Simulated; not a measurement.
# Ca2Cl4I2Cd2O2, r2SCAN: a self-consistent calculation at fixed positions

Program: an electronic-structure code (development build), plane waves with its own PAW datasets. The cell is a stack of two films. It was generated, and needn't be a real material.

## Input

Lengths are in Å, energies in eV and positions fractional. Keys for the starting density, mixing and convergence are left out.

```yaml
crystal:
  lattice:
    - [4.097469, -0.090844, 0.030624]
    - [-0.096348, 4.270045, -0.029411]
    - [0.128362, -0.116234, 16.731394]
  atoms:
    - { symbol: Ca, position: [0.411015, 0.753108, 0.499556] }
    - { symbol: Ca, position: [0.913695, 0.229915, 0.287694] }
    - { symbol: Cl, position: [0.408347, 0.755841, 0.197569] }
    - { symbol: Cl, position: [0.917178, 0.264888, 0.041168] }
    - { symbol: I, position: [0.915355, 0.759535, 0.38835] }
    - { symbol: I, position: [0.432271, 0.249097, 0.394291] }
    - { symbol: Cd, position: [0.644104, 0.516165, 0.798579] }
    - { symbol: Cd, position: [0.135689, 0.015639, 0.721451] }
    - { symbol: Cl, position: [0.164743, 0.520949, 0.88908] }
    - { symbol: Cl, position: [0.622045, 0.021254, 0.635827] }
    - { symbol: O, position: [0.149835, 0.520164, 0.72656] }
    - { symbol: O, position: [0.654128, 0.038732, 0.80099] }
kpoints:
  mp_grid: { grid: [5, 4, 1], shift: [0.5, 0.0, 0.0] }
magnetization:
  spin_polarized: false
scf:
  occupations: { method: fermi_dirac }
  lower_state_search: "off"
hamiltonian:
  pseudopotentials: { kind: paw }
  xc: r2scan
basis:
  ecutwfc: 500
```

## Result

- Free energy: -40707.1321 eV per cell, -3392.2610 eV per atom (its zero depends on the PAW datasets)
- Energy extrapolated to zero smearing: -40707.0038 eV per cell
- Valence electrons: 134
- k-points at the start of the run: 11
- Spin: not polarised

Electrons near each atom are the smooth valence density's integral over a sphere (radii in Å: Ca 1.40, Cl 1.28, I 1.40, Cd 1.40, O 0.95). The spheres may overlap, only waves up to 11 Å⁻¹ are summed, and the values aren't ionic charges.

| Atom | Electrons |
|---|---|
| Ca 1 | 8.73 |
| Ca 2 | 8.69 |
| Cl 3 | 6.11 |
| Cl 4 | 5.92 |
| I 5 | 15.61 |
| I 6 | 15.61 |
| Cd 7 | 18.83 |
| Cd 8 | 18.84 |
| Cl 9 | 6.09 |
| Cl 10 | 6.30 |
| O 11 | 5.60 |
| O 12 | 5.58 |

Long-wave Fourier components of the smooth valence density, as its integral over the cell times exp(-iG·r), in electrons:

| h k l | d, Å | Re | Im |
|---|---|---|---|
| 0 0 1 | 16.729 | -24.6 | 20.6 |
| 0 0 2 | 8.364 | -35.0 | 33.6 |
| 0 0 3 | 5.576 | 4.76 | -46.2 |
| 0 1 0 | 4.267 | 1.71 | -0.30 |
| 0 0 4 | 4.182 | 5.33 | 1.62 |
| 0 1 -1 | 4.147 | -11.2 | -6.30 |
| 0 1 1 | 4.121 | -15.5 | -7.57 |
| 1 0 0 | 4.094 | -0.94 | 0.63 |
| 1 0 1 | 3.990 | 8.33 | 3.16 |
| 1 0 -1 | 3.963 | 3.39 | 8.54 |
| 0 1 -2 | 3.821 | -4.85 | 21.9 |
| 0 1 2 | 3.780 | -1.40 | -12.4 |
| 1 0 2 | 3.699 | -17.4 | -5.74 |
| 1 0 -2 | 3.656 | 4.12 | 1.18 |

This state isn't known to be the ground state.
